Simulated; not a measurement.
# SbLuRh, LDA: a self-consistent calculation at fixed positions

Program: an electronic-structure code (development build), plane waves with its own PAW datasets. The cell is a known structure type with other elements put in, then strained and with its atoms displaced. It was generated, and needn't be a real material.

## Input

Lengths are in Å, energies in eV and positions fractional. Keys for the starting density, mixing and convergence are left out.

```yaml
crystal:
  lattice:
    - [0.053793, 3.121076, 3.170841]
    - [3.215822, 0.06367, 3.160964]
    - [3.178449, 3.073825, 0.101043]
  atoms:
    - { symbol: Sb, position: [0.009067, 0.99279, 8.2e-05] }
    - { symbol: Lu, position: [0.500848, 0.494111, 0.514323] }
    - { symbol: Rh, position: [0.251445, 0.241168, 0.245947] }
kpoints:
  mp_grid: { grid: [5, 5, 5], shift: [0.5, 0.5, 0.0] }
magnetization:
  spin_polarized: false
scf:
  occupations: { method: fermi_dirac, width: 0.0242 }
  lower_state_search: "off"
hamiltonian:
  pseudopotentials: { kind: paw }
  xc: lda
basis:
  ecutwfc: 420
```

## Result

- Free energy: -27110.1595 eV per cell, -9036.7198 eV per atom (its zero depends on the PAW datasets)
- Energy extrapolated to zero smearing: -27110.1565 eV per cell
- Valence electrons: 57
- k-points at the start of the run: 63
- Spin: not polarised

Electrons near each atom are the smooth valence density's integral over a sphere (radii in Å: Sb 1.40, Lu 1.40, Rh 1.40). The spheres may overlap, only waves up to 11 Å⁻¹ are summed, and the values aren't ionic charges.

| Atom | Electrons |
|---|---|
| Sb 1 | 13.40 |
| Lu 2 | 23.20 |
| Rh 3 | 16.66 |

Long-wave Fourier components of the smooth valence density, as its integral over the cell times exp(-iG·r), in electrons:

| h k l | d, Å | Re | Im |
|---|---|---|---|
| 1 1 1 | 3.682 | -9.67 | 13.4 |
| 1 0 0 | 3.601 | -8.88 | -12.8 |
| 0 1 0 | 3.582 | -8.05 | -12.5 |
| 0 0 1 | 3.526 | -8.31 | -10.5 |
| 0 1 1 | 3.169 | 15.8 | -1.44 |
| 1 1 0 | 3.113 | 15.7 | -0.07 |
| 1 0 1 | 3.064 | 15.4 | -2.36 |
| 1 2 1 | 2.254 | 28.6 | 0.93 |
| 2 1 1 | 2.224 | 28.1 | -0.85 |
| 1 1 2 | 2.208 | 27.8 | -1.37 |
| 1 -1 0 | 2.198 | 27.8 | -1.74 |
| 1 0 -1 | 2.189 | 27.7 | 0.53 |
| 0 1 -1 | 2.146 | 27.0 | 2.21 |
| 1 2 2 | 1.926 | -5.48 | -4.59 |

This state isn't known to be the ground state.
